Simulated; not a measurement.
# Lu2GeF6, PBE: a self-consistent calculation at fixed positions

Program: an electronic-structure code (development build), plane waves with its own PAW datasets. The cell is a known structure type with other elements put in, at an estimated volume. It was generated, and needn't be a real material.

## Input

Lengths are in Å, energies in eV and positions fractional. Keys for the starting density, mixing and convergence are left out.

```yaml
crystal:
  lattice:
    - [2.649859, 4.589687, 0.0]
    - [-2.649859, 4.589687, 0.0]
    - [0.0, 0.0, 4.384997]
  atoms:
    - { symbol: Lu, position: [0.3333, 0.3334, 0.7] }
    - { symbol: Lu, position: [0.6667, 0.6666, 0.3] }
    - { symbol: Ge, position: [0.0, 0.0, 0.0] }
    - { symbol: F, position: [0.148, 0.704, 0.22] }
    - { symbol: F, position: [0.148, 0.148, 0.22] }
    - { symbol: F, position: [0.704, 0.148, 0.22] }
    - { symbol: F, position: [0.852, 0.296, 0.78] }
    - { symbol: F, position: [0.296, 0.852, 0.78] }
    - { symbol: F, position: [0.852, 0.852, 0.78] }
kpoints:
  mp_grid: { grid: [4, 4, 4], shift: [0.0, 0.0, 0.5] }
magnetization:
  spin_polarized: false
scf:
  occupations: { method: fermi_dirac, width: 0.0198 }
  lower_state_search: "off"
hamiltonian:
  pseudopotentials: { kind: paw }
  xc: pbe
basis:
  ecutwfc: 420
```

## Result

- Free energy: -38604.8356 eV per cell, -4289.4262 eV per atom (its zero depends on the PAW datasets)
- Energy extrapolated to zero smearing: -38604.8275 eV per cell
- Valence electrons: 106
- k-points at the start of the run: 20
- Spin: not polarised

Electrons near each atom are the smooth valence density's integral over a sphere (radii in Å: Lu 1.40, Ge 1.40, F 0.96). The spheres may overlap, only waves up to 11 Å⁻¹ are summed, and the values aren't ionic charges.

| Atom | Electrons |
|---|---|
| Lu 1 | 22.85 |
| Lu 2 | 22.85 |
| Ge 3 | 18.46 |
| F 4 | 6.89 |
| F 5 | 6.89 |
| F 6 | 6.89 |
| F 7 | 6.89 |
| F 8 | 6.89 |
| F 9 | 6.89 |

Long-wave Fourier components of the smooth valence density, as its integral over the cell times exp(-iG·r), in electrons:

| h k l | d, Å | Re | Im |
|---|---|---|---|
| 0 1 0 | 4.590 | 2.05 | 0.00 |
| 1 0 0 | 4.590 | 2.08 | 0.00 |
| 1 1 0 | 4.590 | 2.08 | 0.00 |
| 0 0 1 | 4.385 | 5.36 | 0.00 |
| 0 1 1 | 3.171 | 39.4 | 0.00 |
| 0 1 -1 | 3.171 | -4.90 | 0.00 |
| 1 0 1 | 3.171 | 39.4 | 0.00 |
| 1 0 -1 | 3.171 | -4.91 | 0.00 |
| 1 1 1 | 3.171 | -4.91 | 0.00 |
| 1 1 -1 | 3.171 | 39.4 | 0.00 |
| 1 2 0 | 2.650 | 31.7 | 0.00 |
| 1 -1 0 | 2.650 | 31.7 | 0.00 |
| 2 1 0 | 2.650 | 31.7 | 0.00 |
| 0 2 0 | 2.295 | -18.8 | 0.00 |

This state isn't known to be the ground state.
